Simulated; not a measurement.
# Rh4P2, r2SCAN: a self-consistent calculation at fixed positions

Program: an electronic-structure code (development build), plane waves with its own PAW datasets. The cell is a crystal's, with a point defect. It was generated, and needn't be a real material.

## Input

Lengths are in Å, energies in eV and positions fractional. Keys for the starting density, mixing and convergence are left out.

```yaml
crystal:
  lattice:
    - [-2.6507, 5.41886, 2.772781]
    - [2.709743, 0.041067, 2.74969]
    - [2.736654, 2.745329, 0.014157]
  atoms:
    - { symbol: Rh, position: [0.001104, 0.993981, 0.976371] }
    - { symbol: P, position: [0.501988, 0.504011, 0.012006] }
    - { symbol: P, position: [0.126404, 0.36287, 0.255951] }
    - { symbol: Rh, position: [0.622476, 0.860983, 0.257402] }
    - { symbol: Rh, position: [0.376816, 0.123304, 0.766485] }
    - { symbol: Rh, position: [0.881674, 0.63241, 0.727304] }
kpoints:
  mp_grid: { grid: [3, 6, 6], shift: [0.5, 0.0, 0.0] }
magnetization:
  spin_polarized: false
scf:
  occupations: { method: fermi_dirac, width: 0.1305 }
  lower_state_search: "off"
hamiltonian:
  pseudopotentials: { kind: paw }
  xc: r2scan
basis:
  ecutwfc: 500
```

## Result

- Free energy: -27179.2655 eV per cell, -4529.8776 eV per atom (its zero depends on the PAW datasets)
- Energy extrapolated to zero smearing: -27179.1335 eV per cell
- Valence electrons: 78
- k-points at the start of the run: 56
- Spin: not polarised

Electrons near each atom are the smooth valence density's integral over a sphere (radii in Å: Rh 1.40, P 1.39). The spheres may overlap, only waves up to 11 Å⁻¹ are summed, and the values aren't ionic charges.

| Atom | Electrons |
|---|---|
| Rh 1 | 17.35 |
| P 2 | 5.59 |
| P 3 | 5.08 |
| Rh 4 | 16.79 |
| Rh 5 | 16.78 |
| Rh 6 | 16.85 |

Long-wave Fourier components of the smooth valence density, as the integral over the cell of the density times exp(-iG·r), in electrons:

| h k l | d, Å | Re | Im |
|---|---|---|---|
| 1 0 0 | 6.265 | 3.39 | 7.36 |
| 0 1 1 | 3.293 | 17.7 | -5.56 |
| 0 1 0 | 3.292 | 16.0 | 8.22 |
| 1 0 1 | 3.289 | 14.4 | 6.57 |
| 1 1 1 | 3.179 | 11.7 | -7.46 |
| 0 0 1 | 3.157 | 11.9 | 10.6 |
| 2 0 0 | 3.133 | 14.5 | 8.94 |
| 1 -1 0 | 3.115 | 13.7 | -9.71 |
| 1 1 0 | 2.748 | -19.7 | -0.03 |
| 2 0 1 | 2.717 | -19.6 | 2.04 |
| 1 -1 -1 | 2.708 | -19.6 | -0.93 |
| 2 1 1 | 2.526 | 3.61 | -3.62 |
| 1 0 -1 | 2.506 | 0.77 | -9.14 |
| 2 -1 0 | 2.463 | 2.01 | -5.74 |

This state isn't known to be the ground state.
